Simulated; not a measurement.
# Re2O4, PBEsol +U: a self-consistent calculation at fixed positions

Program: an electronic-structure code (development build), plane waves with its own PAW datasets. The cell is a known structure type with other elements put in, at an estimated volume. It was generated, and needn't be a real material.

## Input

Lengths are in Å, energies in eV and positions fractional. Keys for the starting density, mixing and convergence are left out.

```yaml
crystal:
  lattice:
    - [4.717905, 0.0, 0.0]
    - [0.0, 4.717905, 0.0]
    - [0.0, 0.0, 3.10132276]
  atoms:
    - { symbol: Re, position: [0.0, 0.0, 0.0], spin: 3.0 }
    - { symbol: Re, position: [0.5, 0.5, 0.5], spin: 3.0 }
    - { symbol: O, position: [0.304, 0.304, 0.0] }
    - { symbol: O, position: [0.696, 0.696, 0.0] }
    - { symbol: O, position: [0.804, 0.196, 0.5] }
    - { symbol: O, position: [0.196, 0.804, 0.5] }
kpoints:
  mp_grid: { grid: [4, 4, 6], shift: [0.0, 0.0, 0.0] }
magnetization:
  spin_polarized: true
scf:
  occupations: { method: fermi_dirac, width: 0.0225 }
hamiltonian:
  pseudopotentials: { kind: paw }
  xc: pbesol
  hubbard:
    projectors: all-electron-ortho-atomic
    sites: [{ species: Re, l: d, u_eff: 1.1 }]
basis:
  ecutwfc: 420
```

## Result

- Free energy: -23713.0730 eV per cell, -3952.1788 eV per atom (its zero depends on the PAW datasets)
- Energy extrapolated to zero smearing: -23713.0698 eV per cell
- Valence electrons: 54
- k-points at the start of the run: 52 (the crystal's symmetry wasn't imposed)
- Spin: collinear
- Total spin moment of the cell: about 0.0 μB

Electrons near each atom are the smooth valence density's integral over a sphere (radii in Å: Re 1.40, O 0.95). The spheres may overlap, only waves up to 11 Å⁻¹ are summed, and the values aren't ionic charges. The spin moments are the program's own, from other spheres that don't overlap.

| Atom | Electrons | Spin moment, μB |
|---|---|---|
| Re 1 | 13.99 | -1.12 |
| Re 2 | 13.99 | 1.12 |
| O 3 | 5.76 | 0.05 |
| O 4 | 5.76 | 0.05 |
| O 5 | 5.76 | -0.05 |
| O 6 | 5.76 | -0.05 |

Long-wave Fourier components of the smooth valence density, as its integral over the cell times exp(-iG·r), in electrons:

| h k l | d, Å | Re | Im |
|---|---|---|---|
| 1 1 0 | 3.336 | 19.9 | 0.00 |
| 1 -1 0 | 3.336 | 19.9 | 0.00 |
| 0 1 1 | 2.591 | 8.45 | 0.00 |
| 0 1 -1 | 2.591 | 8.45 | 0.00 |
| 1 0 1 | 2.591 | 8.45 | 0.00 |
| 1 0 -1 | 2.591 | 8.45 | 0.00 |
| 0 2 0 | 2.359 | 0.83 | 0.00 |
| 2 0 0 | 2.359 | 0.83 | 0.00 |
| 1 1 1 | 2.271 | -12.4 | 0.00 |
| 1 1 -1 | 2.271 | -12.4 | 0.00 |
| 1 -1 1 | 2.271 | 12.4 | 0.00 |
| 1 -1 -1 | 2.271 | 12.4 | 0.00 |
| 1 2 0 | 2.110 | 7.65 | 0.00 |
| 1 -2 0 | 2.110 | -7.65 | 0.00 |

This state isn't known to be the ground state.
